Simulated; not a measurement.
# TlFe, a composed functional: a self-consistent calculation at fixed positions

Program: an electronic-structure code (development build), plane waves with its own PAW datasets. The cell is a known structure type with other elements put in, then strained and with its atoms displaced. It was generated, and needn't be a real material.

## Input

Lengths are in Å, energies in eV and positions fractional. Keys for the starting density, mixing and convergence are left out.

```yaml
crystal:
  lattice:
    - [3.100041, 0.027824, -0.020043]
    - [0.027824, 3.121471, -0.044481]
    - [-0.020043, -0.044481, 3.163575]
  atoms:
    - { symbol: Tl, position: [0.077249, 0.954981, 0.928498] }
    - { symbol: Fe, position: [0.473703, 0.55015, 0.556628], spin: 4.0 }
kpoints:
  mp_grid: { grid: [4, 4, 3], shift: [0, 0, 0] }
magnetization:
  spin_polarized: true
scf:
  occupations: { method: fermi_dirac }
hamiltonian:
  pseudopotentials: { kind: paw }
  xc:
    exchange: pbe
    correlation: pbe
    exx: { coeff: 0.125, omega: 0.154 }
basis:
  ecutwfc: 420
```

## Result

The hybrid ran on the mesh above. Its free energy and density were then corrected to a 6×6×6 mesh, by adding the change that a PBE run showed between the two meshes.

- Free energy: -15921.7188 eV per cell, -7960.8594 eV per atom (its zero depends on the PAW datasets)
- Valence electrons: 29
- k-points at the start of the run: 26
- Spin: collinear
- Total spin moment of the cell: about 2.4 μB

Electrons near each atom are the smooth valence density's integral over a sphere (radii in Å: Tl 1.40, Fe 1.40). The spheres may overlap, only waves up to 11 Å⁻¹ are summed, and the values aren't ionic charges. The spin moments are the program's own, from other spheres that don't overlap.

| Atom | Electrons | Spin moment, μB |
|---|---|---|
| Tl 1 | 11.94 | 0.00 |
| Fe 2 | 16.18 | 2.21 |

Long-wave Fourier components of the smooth valence density, as its integral over the cell times exp(-iG·r), in electrons:

| h k l | d, Å | Re | Im |
|---|---|---|---|
| 0 0 1 | 3.162 | -4.52 | 7.34 |
| 0 1 0 | 3.120 | -4.24 | 5.68 |
| 1 0 0 | 3.099 | -5.21 | -5.29 |
| 0 1 -1 | 2.253 | 14.0 | -0.38 |
| 1 0 -1 | 2.228 | 10.7 | 0.97 |
| 1 1 0 | 2.219 | 13.7 | -2.31 |
| 1 0 1 | 2.200 | 13.5 | -1.92 |
| 0 1 1 | 2.191 | 10.4 | -2.73 |
| 1 -1 0 | 2.180 | 11.2 | 1.16 |
| 1 1 -1 | 1.841 | -5.07 | -3.53 |
| 1 -1 1 | 1.804 | -4.64 | -1.92 |
| 1 1 1 | 1.792 | -3.68 | 4.40 |
| 1 -1 -1 | 1.786 | -3.97 | -8.40 |
| 0 0 2 | 1.581 | 6.34 | -2.58 |

This state isn't known to be the ground state.
